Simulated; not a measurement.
# RhTl3, a composed functional +U: a self-consistent calculation at fixed positions

Program: an electronic-structure code (development build), plane waves with its own PAW datasets. The cell is a known structure type with other elements put in, then strained and with its atoms displaced. It was generated, and needn't be a real material.

## Input

Lengths are in Å, energies in eV and positions fractional. Keys for the starting density, mixing and convergence are left out.

```yaml
crystal:
  lattice:
    - [4.40751, 0.03683, 0.027701]
    - [0.03683, 4.358852, -0.026877]
    - [0.027701, -0.026877, 4.436591]
  atoms:
    - { symbol: Rh, position: [0.997016, 0.02509, 0.976537] }
    - { symbol: Tl, position: [0.967117, 0.511341, 0.523328] }
    - { symbol: Tl, position: [0.498952, 0.972047, 0.521515] }
    - { symbol: Tl, position: [0.526755, 0.493206, 8.2e-05] }
kpoints:
  mp_grid: { grid: [4, 4, 4], shift: [0.5, 0.0, 0.5] }
magnetization:
  spin_polarized: false
scf:
  occupations: { method: fermi_dirac }
  lower_state_search: "off"
hamiltonian:
  pseudopotentials: { kind: paw }
  xc:
    exchange: { pbe: { weight: 1.0, kappa: 0.979, mu: 0.165 } }
    correlation: pbe
  hubbard:
    projectors: all-electron-ortho-atomic
    sites: [{ species: Rh, l: d, u_eff: 1.19 }]
basis:
  ecutwfc: 420
```

## Result

- Free energy: -40426.6610 eV per cell, -10106.6652 eV per atom (its zero depends on the PAW datasets)
- Energy extrapolated to zero smearing: -40426.6289 eV per cell
- Valence electrons: 56
- k-points at the start of the run: 32
- Spin: not polarised

Electrons near each atom are the smooth valence density's integral over a sphere (radii in Å: Rh 1.40, Tl 1.40). The spheres may overlap, only waves up to 11 Å⁻¹ are summed, and the values aren't ionic charges.

| Atom | Electrons |
|---|---|
| Rh 1 | 16.08 |
| Tl 2 | 11.39 |
| Tl 3 | 11.38 |
| Tl 4 | 11.38 |

Eigenvalues of the Hubbard occupation matrices (for one spin):

- Rh 1 4d: 0.83 0.84 0.84 0.90 0.90

Long-wave Fourier components of the smooth valence density, as its integral over the cell times exp(-iG·r), in electrons:

| h k l | d, Å | Re | Im |
|---|---|---|---|
| 0 0 1 | 4.436 | 4.29 | 4.67 |
| 1 0 0 | 4.407 | 4.18 | 3.70 |
| 0 1 0 | 4.358 | 3.97 | -0.24 |
| 1 0 1 | 3.146 | 3.82 | 1.73 |
| 0 1 -1 | 3.128 | 3.73 | -5.36 |
| 1 1 0 | 3.125 | 3.94 | -4.72 |
| 1 0 -1 | 3.107 | 4.29 | -1.71 |
| 0 1 1 | 3.090 | 3.75 | -2.22 |
| 1 -1 0 | 3.073 | 3.94 | -0.27 |
| 1 1 1 | 2.555 | 26.1 | -0.38 |
| 1 1 -1 | 2.555 | 25.3 | 0.02 |
| 1 -1 1 | 2.547 | 25.2 | 0.85 |
| 1 -1 -1 | 2.506 | 24.9 | 1.19 |
| 0 0 2 | 2.218 | 20.8 | -0.24 |

This state isn't known to be the ground state.
